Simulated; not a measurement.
# HF, r2SCAN: a self-consistent calculation at fixed positions

Program: an electronic-structure code (development build), plane waves with its own PAW datasets. The system is an isolated atom, molecule or cluster in a periodic box.

## Input

Lengths are in Å, energies in eV and positions fractional. Keys for the starting density, mixing and convergence are left out.

```yaml
crystal:
  lattice:
    - [11.243849, 0.0, 0.0]
    - [0.0, 11.243849, 0.0]
    - [0.0, 0.0, 11.243849]
  atoms:
    - { symbol: H, position: [0.5, 0.5, 0.463910136], spin: 2.0 }
    - { symbol: F, position: [0.5, 0.5, 0.536089864] }
kpoints:
  mp_grid: { grid: [1, 1, 1], shift: [0.0, 0.0, 0.0] }
magnetization:
  spin_polarized: true
scf:
  occupations: { method: gaussian, width: 0.0126 }
hamiltonian:
  pseudopotentials: { kind: paw }
  xc: r2scan
basis:
  ecutwfc: 500
```

## Result

- Free energy: -825.1425 eV per cell, -412.5712 eV per atom (its zero depends on the PAW datasets)
- Energy extrapolated to zero smearing: -825.1425 eV per cell
- Valence electrons: 8
- k-points at the start of the run: 1
- Spin: collinear, with every site's spin moment under 0.01 μB

Electrons near each atom are the smooth valence density's integral over a sphere (radii in Å: H 0.66, F 0.96). The spheres may overlap, only waves up to 11 Å⁻¹ are summed, and the values aren't ionic charges.

| Atom | Electrons |
|---|---|
| H 1 | 1.65 |
| F 2 | 6.94 |

Long-wave Fourier components of the smooth valence density, as its integral over the cell times exp(-iG·r), in electrons:

| h k l | d, Å | Re | Im |
|---|---|---|---|
| 0 0 1 | 11.244 | -7.64 | 1.51 |
| 0 1 0 | 11.244 | -7.82 | 0.00 |
| 1 0 0 | 11.244 | -7.82 | 0.00 |
| 0 1 1 | 7.951 | 7.47 | -1.47 |
| 0 1 -1 | 7.951 | 7.47 | 1.47 |
| 1 0 1 | 7.951 | 7.47 | -1.47 |
| 1 0 -1 | 7.951 | 7.47 | 1.47 |
| 1 1 0 | 7.951 | 7.64 | 0.00 |
| 1 -1 0 | 7.951 | 7.64 | 0.00 |
| 1 1 1 | 6.492 | -7.30 | 1.44 |
| 1 1 -1 | 6.492 | -7.30 | -1.44 |
| 1 -1 1 | 6.492 | -7.30 | 1.44 |
| 1 -1 -1 | 6.492 | -7.30 | -1.44 |
| 0 0 2 | 5.622 | 6.64 | -2.76 |

This state isn't known to be the ground state.
